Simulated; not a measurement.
# AlLi2Br, PBE: a self-consistent calculation at fixed positions

Program: an electronic-structure code (development build), plane waves with its own PAW datasets. The cell is a known structure type with other elements put in, then strained and with its atoms displaced. It was generated, and needn't be a real material.

## Input

Lengths are in Å, energies in eV and positions fractional. Keys for the starting density, mixing and convergence are left out.

```yaml
crystal:
  lattice:
    - [-0.04356, 3.318265, 3.275564]
    - [3.252851, -0.027321, 3.259326]
    - [3.251482, 3.300657, -0.025952]
  atoms:
    - { symbol: Al, position: [0.987582, 0.943768, 0.106318] }
    - { symbol: Li, position: [0.52944, 0.460695, 0.472561] }
    - { symbol: Li, position: [0.272143, 0.249268, 0.217254] }
    - { symbol: Br, position: [0.725504, 0.689006, 0.751928] }
kpoints:
  mp_grid: { grid: [5, 5, 5], shift: [0.0, 0.5, 0.5] }
magnetization:
  spin_polarized: false
scf:
  occupations: { method: fermi_dirac }
  lower_state_search: "off"
hamiltonian:
  pseudopotentials: { kind: paw }
  xc: pbe
basis:
  ecutwfc: 420
```

## Result

- Free energy: -3729.3396 eV per cell, -932.3349 eV per atom (its zero depends on the PAW datasets)
- Energy extrapolated to zero smearing: -3729.3085 eV per cell
- Valence electrons: 16
- k-points at the start of the run: 63
- Spin: not polarised

Electrons near each atom are the smooth valence density's integral over a sphere (radii in Å: Al 1.40, Li 1.40, Br 1.40). The spheres may overlap, only waves up to 11 Å⁻¹ are summed, and the values aren't ionic charges.

| Atom | Electrons |
|---|---|
| Al 1 | 2.03 |
| Li 2 | 2.61 |
| Li 3 | 2.73 |
| Br 4 | 6.13 |

Long-wave Fourier components of the smooth valence density, as its integral over the cell times exp(-iG·r), in electrons:

| h k l | d, Å | Re | Im |
|---|---|---|---|
| 1 0 0 | 3.832 | -1.78 | 2.37 |
| 0 1 0 | 3.806 | -2.43 | 1.50 |
| 0 0 1 | 3.804 | -0.65 | 0.78 |
| 1 1 1 | 3.764 | 0.77 | -2.00 |
| 1 0 1 | 3.323 | -2.73 | -1.08 |
| 1 1 0 | 3.280 | -2.17 | -1.05 |
| 0 1 1 | 3.273 | -2.56 | -1.06 |
| 1 -1 0 | 2.348 | 4.51 | -1.25 |
| 0 1 -1 | 2.338 | 4.64 | 0.44 |
| 1 0 -1 | 2.332 | 4.57 | -0.82 |
| 2 1 1 | 2.331 | 4.29 | 0.93 |
| 1 1 2 | 2.316 | 4.26 | 1.84 |
| 1 2 1 | 2.302 | 3.77 | 1.99 |
| 2 0 1 | 2.007 | -1.23 | 1.09 |

This state isn't known to be the ground state.
